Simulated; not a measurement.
# ReTmO6Ba2, PBE +U: a self-consistent calculation at fixed positions

Program: an electronic-structure code (development build), plane waves with its own PAW datasets. The cell is strained, with displaced atoms. It was generated, and needn't be a real material.

## Input

Lengths are in Å, energies in eV and positions fractional. Keys for the starting density, mixing and convergence are left out.

```yaml
crystal:
  lattice:
    - [0.068173, 4.308689, 4.319042]
    - [4.257197, 0.101042, 4.286173]
    - [4.337632, 4.356256, 0.020606]
  atoms:
    - { symbol: Re, position: [0.98571, 0.982985, 0.037459], spin: 2.0 }
    - { symbol: Tm, position: [0.458612, 0.510436, 0.554426], spin: -2.0 }
    - { symbol: O, position: [0.722795, 0.259749, 0.269447], spin: 0.0 }
    - { symbol: O, position: [0.241637, 0.794309, 0.252139], spin: 0.0 }
    - { symbol: O, position: [0.274725, 0.787207, 0.745455], spin: 0.0 }
    - { symbol: O, position: [0.77757, 0.232928, 0.707114], spin: 0.0 }
    - { symbol: O, position: [0.168025, 0.336217, 0.759516], spin: 0.0 }
    - { symbol: O, position: [0.700448, 0.77993, 0.188533], spin: 0.0 }
    - { symbol: Ba, position: [0.261504, 0.262319, 0.206972], spin: 0.0 }
    - { symbol: Ba, position: [0.740694, 0.796356, 0.743226], spin: 0.0 }
kpoints:
  mp_grid: { grid: [4, 4, 4], shift: [0.0, 0.0, 0.0] }
magnetization:
  spin_polarized: true
scf:
  occupations: { method: fermi_dirac }
hamiltonian:
  pseudopotentials: { kind: paw }
  xc: pbe
  hubbard:
    projectors: all-electron-ortho-atomic
    sites:
      - { species: Re, l: d, u_eff: 1.38 }
      - { species: Tm, l: f, u_eff: 5.32 }
      - { species: O, l: p, u_eff: 0.0 }
    v: [{ species: [Re, O], l: [d, p], v: 0.33, r_cut: 2.456 }]
basis:
  ecutwfc: 420
```

## Result

- Free energy: -39088.7968 eV per cell, -3908.8797 eV per atom (its zero depends on the PAW datasets)
- Energy extrapolated to zero smearing: -39088.7577 eV per cell
- Valence electrons: 94
- k-points at the start of the run: 36
- Spin: collinear
- Total spin moment of the cell: about 0.0 μB

Electrons near each atom are the smooth valence density's integral over a sphere (radii in Å: Re 1.40, Tm 1.40, O 0.95, Ba 1.40). The spheres may overlap, only waves up to 11 Å⁻¹ are summed, and the values aren't ionic charges. The spin moments are the program's own, from other spheres that don't overlap.

| Atom | Electrons | Spin moment, μB |
|---|---|---|
| Re 1 | 13.24 | 1.03 |
| Tm 2 | 21.36 | -1.93 |
| O 3 | 5.57 | 0.02 |
| O 4 | 5.63 | 0.07 |
| O 5 | 5.68 | 0.03 |
| O 6 | 5.63 | -0.02 |
| O 7 | 5.65 | 0.01 |
| O 8 | 5.59 | 0.04 |
| Ba 9 | 7.36 | 0.01 |
| Ba 10 | 7.40 | 0.00 |

Long-wave Fourier components of the smooth valence density, as its integral over the cell times exp(-iG·r), in electrons:

| h k l | d, Å | Re | Im |
|---|---|---|---|
| 1 1 1 | 5.014 | -13.4 | 1.45 |
| 0 0 1 | 4.982 | -5.59 | 4.40 |
| 1 0 0 | 4.908 | -7.57 | -3.46 |
| 0 1 0 | 4.858 | -5.34 | 2.52 |
| 1 1 0 | 4.292 | 27.5 | 4.33 |
| 1 0 1 | 4.280 | 26.6 | -0.11 |
| 0 1 1 | 4.261 | 25.7 | -7.83 |
| 1 1 2 | 3.074 | 18.8 | -4.82 |
| 2 1 1 | 3.050 | 23.0 | -4.20 |
| 1 0 -1 | 3.029 | 18.9 | 6.13 |
| 1 2 1 | 3.019 | 21.9 | -0.92 |
| 0 1 -1 | 3.012 | 21.3 | 10.3 |
| 1 -1 0 | 2.969 | 17.9 | 10.5 |
| 2 1 2 | 2.614 | -4.41 | -0.61 |

This state isn't known to be the ground state. An open f shell has many self-consistent states, and a run often ends in a higher one.
